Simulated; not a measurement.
# Hg8, a composed functional: a self-consistent calculation at fixed positions

Program: an electronic-structure code (development build), plane waves with its own PAW datasets. The cell is a slab in vacuum. It was generated, and needn't be a real material.

## Input

Lengths are in Å, energies in eV and positions fractional. Keys for the starting density, mixing and convergence are left out.

```yaml
crystal:
  lattice:
    - [3.469981, 0.0, 0.0]
    - [-1.87121, 3.045808, 0.0]
    - [0.0, 0.0, 37.10445057]
  atoms:
    - { symbol: Hg, position: [0.219563, 0.912808, 0.22908303] }
    - { symbol: Hg, position: [0.521152, 0.51484, 0.30050108] }
    - { symbol: Hg, position: [0.853609, 0.220338, 0.3833421] }
    - { symbol: Hg, position: [0.238365, 0.768038, 0.45570359] }
    - { symbol: Hg, position: [0.534734, 0.454348, 0.52668591] }
    - { symbol: Hg, position: [0.867169, 0.115892, 0.60652387] }
    - { symbol: Hg, position: [0.318867, 0.766053, 0.67750619] }
    - { symbol: Hg, position: [0.611666, 0.396923, 0.77091697] }
kpoints:
  mp_grid: { grid: [6, 6, 1], shift: [0.0, 0.0, 0.0] }
magnetization:
  spin_polarized: false
scf:
  occupations: { method: gaussian, width: 0.1414 }
  lower_state_search: "off"
hamiltonian:
  pseudopotentials: { kind: paw }
  xc: { exchange: r2scan, correlation: pbe }
efield:
  axis: 3
  dipole_correction: true
  amplitude: -0.217
basis:
  ecutwfc: 500
```

## Result

- Free energy: -110606.6692 eV per cell, -13825.8337 eV per atom (its zero depends on the PAW datasets)
- Energy extrapolated to zero smearing: -110606.6605 eV per cell
- Valence electrons: 160
- k-points at the start of the run: 20
- Spin: not polarised

Electrons near each atom are the smooth valence density's integral over a sphere (radii in Å: Hg 1.40). The spheres may overlap, only waves up to 11 Å⁻¹ are summed, and the values aren't ionic charges.

| Atom | Electrons |
|---|---|
| Hg 1 | 18.49 |
| Hg 2 | 18.49 |
| Hg 3 | 18.49 |
| Hg 4 | 18.51 |
| Hg 5 | 18.49 |
| Hg 6 | 18.50 |
| Hg 7 | 18.49 |
| Hg 8 | 18.49 |

Long-wave Fourier components of the smooth valence density, as its integral over the cell times exp(-iG·r), in electrons:

| h k l | d, Å | Re | Im |
|---|---|---|---|
| 0 0 1 | 37.105 | -79.0 | -4.13 |
| 0 0 2 | 18.552 | -24.1 | 0.48 |
| 0 0 3 | 12.368 | 9.48 | 4.15 |
| 0 0 4 | 9.276 | 21.4 | 0.91 |
| 0 0 5 | 7.421 | 8.45 | -10.6 |
| 0 0 6 | 6.184 | -12.1 | 9.11 |
| 0 0 7 | 5.301 | -21.1 | 5.11 |
| 0 0 8 | 4.638 | 6.86 | -13.6 |
| 0 0 9 | 4.123 | 18.7 | 3.41 |
| 0 0 10 | 3.710 | 14.9 | 11.4 |
| 0 0 11 | 3.373 | -31.3 | -6.11 |
| 0 0 12 | 3.092 | -32.3 | -20.7 |
| 1 -1 0 | 3.072 | -10.8 | -7.07 |
| 1 -1 1 | 3.062 | 3.52 | -18.2 |

This state isn't known to be the ground state.
